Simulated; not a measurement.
# Ga2Ru2, HSE06: a self-consistent calculation at fixed positions

Program: an electronic-structure code (development build), plane waves with its own PAW datasets. The cell is strained, with displaced atoms. It was generated, and needn't be a real material.

## Input

Lengths are in Å, energies in eV and positions fractional. Keys for the starting density, mixing and convergence are left out.

```yaml
crystal:
  lattice:
    - [2.889223, 0.05432, -3.181461]
    - [-0.045264, 3.220931, -0.099584]
    - [2.842311, -0.144848, 3.134549]
  atoms:
    - { symbol: Ga, position: [0.999331, 0.005705, 0.001892] }
    - { symbol: Ga, position: [0.498071, 0.999344, 0.496758] }
    - { symbol: Ru, position: [0.996177, 0.484734, 0.488664] }
    - { symbol: Ru, position: [0.494962, 0.489216, 0.99197] }
kpoints:
  mp_grid: { grid: [3, 4, 3], shift: [0, 0, 0] }
magnetization:
  spin_polarized: false
scf:
  occupations: { method: fermi_dirac }
hamiltonian:
  pseudopotentials: { kind: paw }
  xc: hse06
basis:
  ecutwfc: 420
```

## Result

The hybrid ran on the mesh above. Its free energy and density were then corrected to a 4×6×4 mesh, by adding the change that a PBE run showed between the two meshes.

- Free energy: -19328.6975 eV per cell, -4832.1744 eV per atom (its zero depends on the PAW datasets)
- Valence electrons: 58
- k-points at the start of the run: 19
- Spin: not polarised

Electrons near each atom are the smooth valence density's integral over a sphere (radii in Å: Ga 1.40, Ru 1.40). The spheres may overlap, only waves up to 11 Å⁻¹ are summed, and the values aren't ionic charges.

| Atom | Electrons |
|---|---|
| Ga 1 | 12.30 |
| Ga 2 | 12.29 |
| Ru 3 | 15.25 |
| Ru 4 | 15.25 |

Long-wave Fourier components of the smooth valence density, as the integral over the cell of the density times exp(-iG·r), in electrons:

| h k l | d, Å | Re | Im |
|---|---|---|---|
| 1 0 0 | 4.277 | 0.00 | -0.18 |
| 0 0 1 | 4.205 | 0.02 | -0.60 |
| 0 1 0 | 3.215 | -1.72 | -2.01 |
| 1 0 -1 | 3.153 | -1.63 | 0.76 |
| 1 0 1 | 2.865 | -0.74 | -1.44 |
| 1 1 0 | 2.595 | 0.02 | -0.58 |
| 1 -1 0 | 2.546 | 0.01 | 0.56 |
| 0 1 1 | 2.478 | -0.06 | -0.20 |
| 1 1 -1 | 2.325 | 30.0 | 0.52 |
| 1 -1 -1 | 2.184 | 27.9 | -1.21 |
| 1 -1 1 | 2.172 | 27.9 | 0.51 |
| 2 0 0 | 2.138 | 27.3 | 0.95 |
| 1 1 1 | 2.107 | 26.7 | 2.06 |
| 0 0 2 | 2.103 | 26.7 | 1.63 |

This state isn't known to be the ground state.
